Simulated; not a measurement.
# Ni2CeSi2, PBE: a self-consistent calculation at fixed positions

Program: an electronic-structure code (development build), plane waves with its own PAW datasets. The cell is a known structure type with other elements put in, at an estimated volume. It was generated, and needn't be a real material.

## Input

Lengths are in Å, energies in eV and positions fractional. Keys for the starting density, mixing and convergence are left out.

```yaml
crystal:
  lattice:
    - [0.0, 4.02195, 0.0]
    - [4.02195, 0.0, 0.0]
    - [2.010975, 2.010975, -4.865048]
  atoms:
    - { symbol: Ni, position: [0.75, 0.25, 0.5] }
    - { symbol: Ni, position: [0.25, 0.75, 0.5] }
    - { symbol: Ce, position: [0.0, 0.0, 0.0] }
    - { symbol: Si, position: [0.39, 0.39, 0.22] }
    - { symbol: Si, position: [0.61, 0.61, 0.78] }
kpoints:
  mp_grid: { grid: [5, 5, 4], shift: [0.0, 0.0, 0.5] }
magnetization:
  spin_polarized: false
scf:
  occupations: { method: fermi_dirac }
  lower_state_search: "off"
hamiltonian:
  pseudopotentials: { kind: paw }
  xc: pbe
basis:
  ecutwfc: 420
```

## Result

- Free energy: -19530.2603 eV per cell, -3906.0521 eV per atom (its zero depends on the PAW datasets)
- Energy extrapolated to zero smearing: -19530.1606 eV per cell
- Valence electrons: 56
- k-points at the start of the run: 30
- Spin: not polarised

Electrons near each atom are the smooth valence density's integral over a sphere (radii in Å: Ni 1.38, Ce 1.40, Si 1.40). The spheres may overlap, only waves up to 11 Å⁻¹ are summed, and the values aren't ionic charges.

| Atom | Electrons |
|---|---|
| Ni 1 | 17.70 |
| Ni 2 | 17.70 |
| Ce 3 | 9.40 |
| Si 4 | 3.79 |
| Si 5 | 3.79 |

Long-wave Fourier components of the smooth valence density, as its integral over the cell times exp(-iG·r), in electrons:

| h k l | d, Å | Re | Im |
|---|---|---|---|
| 0 0 1 | 4.865 | -23.0 | 0.00 |
| 0 1 0 | 3.717 | 3.46 | 0.00 |
| 0 1 1 | 3.717 | 3.46 | 0.00 |
| 1 0 0 | 3.717 | 3.46 | 0.00 |
| 1 0 1 | 3.717 | 3.46 | 0.00 |
| 1 1 1 | 2.844 | -20.6 | 0.00 |
| 1 -1 0 | 2.844 | -20.6 | 0.00 |
| 0 1 2 | 2.525 | 3.66 | 0.00 |
| 0 1 -1 | 2.525 | 3.66 | 0.00 |
| 1 0 2 | 2.525 | 3.66 | 0.00 |
| 1 0 -1 | 2.525 | 3.66 | 0.00 |
| 1 1 0 | 2.455 | 27.5 | 0.00 |
| 1 1 2 | 2.455 | 27.5 | 0.00 |
| 1 -1 1 | 2.455 | 27.5 | 0.00 |

This state isn't known to be the ground state.
